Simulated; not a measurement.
# Sb2Cd2Ca, PBE: a self-consistent calculation at fixed positions

Program: an electronic-structure code (development build), plane waves with its own PAW datasets. The cell is a crystal's, with a point defect. It was generated, and needn't be a real material.

## Input

Lengths are in Å, energies in eV and positions fractional. Keys for the starting density, mixing and convergence are left out.

```yaml
crystal:
  lattice:
    - [2.332481, 4.084266, 0.027475]
    - [-2.402252, 4.124548, -0.011423]
    - [0.063564, 0.015144, 7.700286]
  atoms:
    - { symbol: Sb, position: [0.318996, 0.35501, 0.583317] }
    - { symbol: Cd, position: [0.646767, 0.648996, 0.382167] }
    - { symbol: Sb, position: [0.383346, 0.324781, 0.201742] }
    - { symbol: Cd, position: [0.746819, 0.593827, 0.766193] }
    - { symbol: Ca, position: [0.94283, 0.009883, 0.040802] }
kpoints:
  mp_grid: { grid: [5, 4, 3], shift: [0.5, 0.5, 0.0] }
magnetization:
  spin_polarized: false
scf:
  occupations: { method: fermi_dirac }
  lower_state_search: "off"
hamiltonian:
  pseudopotentials: { kind: paw }
  xc: pbe
basis:
  ecutwfc: 420
```

## Result

- Free energy: -31294.5640 eV per cell, -6258.9128 eV per atom (its zero depends on the PAW datasets)
- Energy extrapolated to zero smearing: -31294.5477 eV per cell
- Valence electrons: 80
- k-points at the start of the run: 30
- Spin: not polarised

Electrons near each atom are the smooth valence density's integral over a sphere (radii in Å: Sb 1.40, Cd 1.40, Ca 1.40). The spheres may overlap, only waves up to 11 Å⁻¹ are summed, and the values aren't ionic charges.

| Atom | Electrons |
|---|---|
| Sb 1 | 13.08 |
| Cd 2 | 18.68 |
| Sb 3 | 13.29 |
| Cd 4 | 18.76 |
| Ca 5 | 8.54 |

Long-wave Fourier components of the smooth valence density, as its integral over the cell times exp(-iG·r), in electrons:

| h k l | d, Å | Re | Im |
|---|---|---|---|
| 0 0 1 | 7.699 | -11.0 | -2.45 |
| 0 1 0 | 4.131 | -27.6 | 2.67 |
| 1 1 0 | 4.104 | -14.4 | -6.14 |
| 1 0 0 | 4.071 | -16.2 | 13.7 |
| 0 0 2 | 3.850 | -11.3 | -0.19 |
| 0 1 -1 | 3.659 | 20.5 | 2.56 |
| 1 1 1 | 3.628 | 19.8 | -0.31 |
| 1 0 1 | 3.623 | 5.67 | 10.3 |
| 0 1 1 | 3.622 | 10.5 | -11.0 |
| 1 1 -1 | 3.615 | 3.14 | 12.8 |
| 1 0 -1 | 3.575 | 21.8 | -8.48 |
| 0 1 -2 | 2.834 | 37.1 | 2.35 |
| 1 0 2 | 2.820 | -14.4 | -12.8 |
| 1 1 2 | 2.813 | 37.1 | 4.85 |

This state isn't known to be the ground state.
